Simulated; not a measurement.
# Zr2MoCdO6, PBE with spin-orbit coupling: a self-consistent calculation at fixed positions

Program: an electronic-structure code (development build), plane waves with its own PAW datasets. The cell is a known structure type with other elements put in, then strained and with its atoms displaced. It was generated, and needn't be a real material.

## Input

Lengths are in Å, energies in eV and positions fractional. Keys for the starting density, mixing and convergence are left out.

```yaml
crystal:
  lattice:
    - [0.008122, 5.332241, -0.015546]
    - [5.362644, 0.007766, 0.000876]
    - [2.682914, 2.680446, -3.826744]
  atoms:
    - { symbol: Zr, position: [0.204036, 0.699696, 0.544797] }
    - { symbol: Zr, position: [0.782459, 0.275321, 0.523357] }
    - { symbol: Mo, position: [0.970483, 0.943979, 0.061622] }
    - { symbol: Cd, position: [0.515779, 0.495915, 0.981799] }
    - { symbol: O, position: [0.270308, 0.220071, 0.549494] }
    - { symbol: O, position: [0.738398, 0.752003, 0.52602] }
    - { symbol: O, position: [0.197323, 0.315329, 0.006804] }
    - { symbol: O, position: [0.760372, 0.751494, 0.97827] }
    - { symbol: O, position: [0.266898, 0.808222, 0.033039] }
    - { symbol: O, position: [0.698637, 0.180099, 0.029948] }
kpoints:
  mp_grid: { grid: [4, 4, 5], shift: [0.5, 0.5, 0.5] }
magnetization:
  noncollinear: true
  spin_orbit: true
scf:
  occupations: { method: fermi_dirac }
hamiltonian:
  pseudopotentials: { kind: paw_fr }
  xc: pbe
basis:
  ecutwfc: 420
```

## Result

- Free energy: -24982.3056 eV per cell, -2498.2306 eV per atom (its zero depends on the PAW datasets)
- Energy extrapolated to zero smearing: -24982.1929 eV per cell
- Valence electrons: 94
- k-points at the start of the run: 40
- Spin: spinor wavefunctions, with every site's spin moment under 0.01 μB

Electrons near each atom are the smooth valence density's integral over a sphere (radii in Å: Zr 1.40, Mo 1.40, Cd 1.40, O 0.95). The spheres may overlap, only waves up to 11 Å⁻¹ are summed, and the values aren't ionic charges.

| Atom | Electrons |
|---|---|
| Zr 1 | 9.86 |
| Zr 2 | 9.87 |
| Mo 3 | 14.69 |
| Cd 4 | 20.70 |
| O 5 | 5.70 |
| O 6 | 6.02 |
| O 7 | 5.80 |
| O 8 | 5.86 |
| O 9 | 5.92 |
| O 10 | 5.84 |

Long-wave Fourier components of the smooth valence density, as its integral over the cell times exp(-iG·r), in electrons:

| h k l | d, Å | Re | Im |
|---|---|---|---|
| 0 1 0 | 4.391 | -7.51 | 3.40 |
| 0 1 1 | 4.387 | -2.19 | -3.10 |
| 1 0 1 | 4.384 | -8.66 | -1.81 |
| 1 0 0 | 4.361 | -3.35 | 3.71 |
| 0 0 1 | 3.819 | 19.6 | 2.20 |
| 1 1 1 | 3.787 | 19.2 | 1.44 |
| 1 -1 0 | 3.776 | 18.3 | -1.64 |
| 1 1 2 | 2.694 | 19.0 | -1.11 |
| 1 -1 1 | 2.691 | 19.9 | 0.55 |
| 1 1 0 | 2.684 | 17.2 | 4.87 |
| 0 2 1 | 2.681 | 23.6 | 6.55 |
| 1 -1 -1 | 2.679 | 19.9 | -0.62 |
| 2 0 1 | 2.666 | 20.9 | -7.29 |
| 1 0 2 | 2.303 | -8.40 | -3.52 |

This state isn't known to be the ground state.
